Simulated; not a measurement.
# Cl6Cs2Nb2, PBE: a self-consistent calculation at fixed positions

Program: an electronic-structure code (development build), plane waves with its own PAW datasets. The cell is a known structure type with other elements put in, then strained and with its atoms displaced. It was generated, and needn't be a real material.

## Input

Lengths are in Å, energies in eV and positions fractional. Keys for the starting density, mixing and convergence are left out.

```yaml
crystal:
  lattice:
    - [3.615724, 6.249743, -0.022205]
    - [-3.590203, 6.235008, 0.013385]
    - [-0.029691, -0.004248, 5.985606]
  atoms:
    - { symbol: Cl, position: [0.178952, 0.12614, 0.218206] }
    - { symbol: Cl, position: [0.8224, 0.327747, 0.820353] }
    - { symbol: Cl, position: [0.656413, 0.153538, 0.26371] }
    - { symbol: Cl, position: [0.921159, 0.789396, 0.764339] }
    - { symbol: Cl, position: [0.204333, 0.678981, 0.214451] }
    - { symbol: Cl, position: [0.360812, 0.771387, 0.726717] }
    - { symbol: Cs, position: [0.684744, 0.619098, 0.260833] }
    - { symbol: Cs, position: [0.331608, 0.337874, 0.775755] }
    - { symbol: Nb, position: [0.948513, 0.013858, 0.020032] }
    - { symbol: Nb, position: [0.015602, 0.052237, 0.472248] }
kpoints:
  mp_grid: { grid: [3, 3, 3], shift: [0.5, 0.0, 0.5] }
magnetization:
  spin_polarized: false
scf:
  occupations: { method: fermi_dirac }
  lower_state_search: "off"
hamiltonian:
  pseudopotentials: { kind: paw }
  xc: pbe
basis:
  ecutwfc: 420
```

## Result

- Free energy: -26933.0167 eV per cell, -2693.3017 eV per atom (its zero depends on the PAW datasets)
- Energy extrapolated to zero smearing: -26932.8652 eV per cell
- Valence electrons: 86
- k-points at the start of the run: 14
- Spin: not polarised

Electrons near each atom are the smooth valence density's integral over a sphere (radii in Å: Cl 1.28, Cs 1.40, Nb 1.40). The spheres may overlap, only waves up to 11 Å⁻¹ are summed, and the values aren't ionic charges.

| Atom | Electrons |
|---|---|
| Cl 1 | 6.51 |
| Cl 2 | 6.35 |
| Cl 3 | 6.33 |
| Cl 4 | 6.34 |
| Cl 5 | 6.29 |
| Cl 6 | 6.22 |
| Cs 7 | 6.71 |
| Cs 8 | 6.71 |
| Nb 9 | 11.70 |
| Nb 10 | 11.48 |

Long-wave Fourier components of the smooth valence density, as its integral over the cell times exp(-iG·r), in electrons:

| h k l | d, Å | Re | Im |
|---|---|---|---|
| 1 0 0 | 6.252 | 20.2 | 0.11 |
| 1 1 0 | 6.242 | 25.9 | -1.97 |
| 0 1 0 | 6.230 | 17.2 | -2.82 |
| 0 0 1 | 5.985 | 4.85 | -3.65 |
| 1 0 -1 | 4.344 | 0.52 | 3.95 |
| 0 1 1 | 4.333 | -2.68 | -6.42 |
| 1 1 -1 | 4.323 | 5.04 | 8.05 |
| 1 1 1 | 4.317 | -2.34 | 3.14 |
| 1 0 1 | 4.303 | 3.80 | 2.34 |
| 0 1 -1 | 4.299 | 1.27 | 5.67 |
| 2 1 0 | 3.610 | 14.2 | 0.66 |
| 1 -1 0 | 3.603 | 13.5 | 2.14 |
| 1 2 0 | 3.597 | 12.7 | 0.04 |
| 2 0 0 | 3.126 | 1.12 | 4.74 |

This state isn't known to be the ground state.
